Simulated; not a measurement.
# Sr2B4Ir4, PBE: a self-consistent calculation at fixed positions

Program: an electronic-structure code (development build), plane waves with its own PAW datasets. The cell is disordered. It was generated, and needn't be a real material.

## Input

Lengths are in Å, energies in eV and positions fractional. Keys for the starting density, mixing and convergence are left out.

```yaml
crystal:
  lattice:
    - [5.366429, 0.986204, -0.898485]
    - [-0.490946, 5.513825, 0.385244]
    - [-0.389614, 0.060602, 5.372173]
  atoms:
    - { symbol: Sr, position: [0.695449, 0.193204, 0.416278] }
    - { symbol: Sr, position: [0.924634, 0.652651, 0.687337] }
    - { symbol: B, position: [0.76587, 0.951284, 0.04703] }
    - { symbol: B, position: [0.258812, 0.374352, 0.15095] }
    - { symbol: B, position: [0.8967, 0.478249, 0.13772] }
    - { symbol: B, position: [0.088667, 0.859059, 0.274177] }
    - { symbol: Ir, position: [0.406539, 0.36247, 0.769378] }
    - { symbol: Ir, position: [0.085184, 0.094647, 0.906291] }
    - { symbol: Ir, position: [0.506885, 0.670341, 0.106506] }
    - { symbol: Ir, position: [0.370381, 0.89588, 0.642039] }
kpoints:
  mp_grid: { grid: [4, 4, 4], shift: [0.0, 0.0, 0.5] }
magnetization:
  spin_polarized: false
scf:
  occupations: { method: fermi_dirac }
  lower_state_search: "off"
hamiltonian:
  pseudopotentials: { kind: paw }
  xc: pbe
basis:
  ecutwfc: 420
```

## Result

- Free energy: -55447.0753 eV per cell, -5544.7075 eV per atom (its zero depends on the PAW datasets)
- Energy extrapolated to zero smearing: -55446.9712 eV per cell
- Valence electrons: 100
- k-points at the start of the run: 32
- Spin: not polarised

Electrons near each atom are the smooth valence density's integral over a sphere (radii in Å: Sr 1.40, B 1.15, Ir 1.40). The spheres may overlap, only waves up to 11 Å⁻¹ are summed, and the values aren't ionic charges.

| Atom | Electrons |
|---|---|
| Sr 1 | 8.37 |
| Sr 2 | 8.31 |
| B 3 | 2.66 |
| B 4 | 2.62 |
| B 5 | 2.46 |
| B 6 | 2.57 |
| Ir 7 | 15.92 |
| Ir 8 | 16.11 |
| Ir 9 | 16.00 |
| Ir 10 | 15.95 |

Long-wave Fourier components of the smooth valence density, as its integral over the cell times exp(-iG·r), in electrons:

| h k l | d, Å | Re | Im |
|---|---|---|---|
| 0 1 0 | 5.499 | 5.11 | 1.98 |
| 1 0 0 | 5.353 | -15.5 | -14.2 |
| 0 0 1 | 5.211 | 11.0 | 20.6 |
| 1 0 -1 | 4.279 | -13.7 | -4.96 |
| 1 1 0 | 4.050 | 9.15 | -12.9 |
| 0 1 1 | 4.005 | 2.59 | 4.80 |
| 1 -1 0 | 3.652 | 11.7 | 0.23 |
| 0 1 -1 | 3.593 | -10.4 | -5.91 |
| 1 -1 -1 | 3.388 | 13.2 | 6.11 |
| 1 1 -1 | 3.366 | 7.55 | -4.38 |
| 1 0 1 | 3.355 | 18.4 | -3.57 |
| 1 1 1 | 3.052 | 2.37 | -14.8 |
| 0 2 0 | 2.749 | -3.26 | -1.83 |
| 1 -1 1 | 2.706 | 32.5 | 14.5 |

This state isn't known to be the ground state.
